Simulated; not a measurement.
# Rb2Ti2F5, PBE +U: a self-consistent calculation at fixed positions

Program: an electronic-structure code (development build), plane waves with its own PAW datasets. The cell is a known structure type with other elements put in, at an estimated volume. It was generated, and needn't be a real material.

## Input

Lengths are in Å, energies in eV and positions fractional. Keys for the starting density, mixing and convergence are left out.

```yaml
crystal:
  lattice:
    - [0.0, 3.92525778, 0.0]
    - [5.81799058, -1.96262839, 0.0]
    - [1.28461811, 0.0, -7.06319561]
  symmetry: { detect: false, time_reversal: true }
  atoms:
    - { symbol: Rb, position: [0.59851, 0.19702, 0.15188] }
    - { symbol: Rb, position: [0.40149, 0.80298, 0.84812] }
    - { symbol: Ti, position: [0.85249, 0.70498, 0.41151], spin: 1.0 }
    - { symbol: Ti, position: [0.14751, 0.29502, 0.58849], spin: 1.0 }
    - { symbol: F, position: [0.678, 0.356, 0.5203] }
    - { symbol: F, position: [0.322, 0.644, 0.4797] }
    - { symbol: F, position: [0.0, 0.0, 0.5] }
    - { symbol: F, position: [0.8762, 0.7524, 0.1633] }
    - { symbol: F, position: [0.1238, 0.2476, 0.8367] }
kpoints:
  mp_grid: { grid: [5, 3, 3], shift: [0.0, 0.0, 0.0] }
magnetization:
  spin_polarized: true
scf:
  occupations: { method: fermi_dirac }
  lower_state_search: standard
hamiltonian:
  pseudopotentials: { kind: paw }
  xc: pbe
  hubbard:
    projectors: all-electron-ortho-atomic
    sites:
      - { species: Ti, l: d, u_eff: 5.27 }
      - { species: F, l: p, u_eff: 0.0 }
    v: [{ species: [Ti, F], l: [d, p], v: 0.29, r_cut: 2.104 }]
basis:
  ecutwfc: 420
```

## Result

- Free energy: -15576.1691 eV per cell, -1730.6855 eV per atom (its zero depends on the PAW datasets)
- Energy extrapolated to zero smearing: -15576.1502 eV per cell
- Valence electrons: 77
- k-points at the start of the run: 23
- Spin: collinear
- Total spin moment of the cell: about 0.0 μB

Electrons near each atom are the smooth valence density's integral over a sphere (radii in Å: Rb 1.40, Ti 1.40, F 0.96). The spheres may overlap, only waves up to 11 Å⁻¹ are summed, and the values aren't ionic charges. The spin moments are the program's own, from other spheres that don't overlap.

| Atom | Electrons | Spin moment, μB |
|---|---|---|
| Rb 1 | 7.47 | 0.01 |
| Rb 2 | 7.47 | -0.01 |
| Ti 3 | 12.00 | 1.11 |
| Ti 4 | 12.00 | -1.11 |
| F 5 | 6.82 | -0.04 |
| F 6 | 6.82 | 0.04 |
| F 7 | 6.81 | 0.00 |
| F 8 | 6.80 | 0.02 |
| F 9 | 6.80 | -0.02 |

Long-wave Fourier components of the smooth valence density, as its integral over the cell times exp(-iG·r), in electrons:

| h k l | d, Å | Re | Im |
|---|---|---|---|
| 0 0 1 | 7.063 | -22.5 | 0.00 |
| 0 1 0 | 5.724 | -2.51 | 0.00 |
| 0 1 1 | 4.896 | 20.8 | 0.00 |
| 0 1 -1 | 4.103 | -4.45 | 0.00 |
| 1 0 0 | 3.713 | 11.0 | 0.00 |
| 1 -1 0 | 3.713 | 11.0 | 0.00 |
| 0 0 2 | 3.532 | 15.9 | 0.00 |
| 1 0 1 | 3.368 | 7.87 | 0.00 |
| 1 -1 -1 | 3.368 | 7.87 | 0.00 |
| 0 1 2 | 3.279 | -18.0 | 0.00 |
| 1 0 -1 | 3.211 | -25.0 | 0.00 |
| 1 -1 1 | 3.211 | -25.0 | 0.00 |
| 0 2 0 | 2.862 | -26.3 | 0.00 |
| 0 2 1 | 2.835 | -10.7 | 0.00 |

This state isn't known to be the ground state.
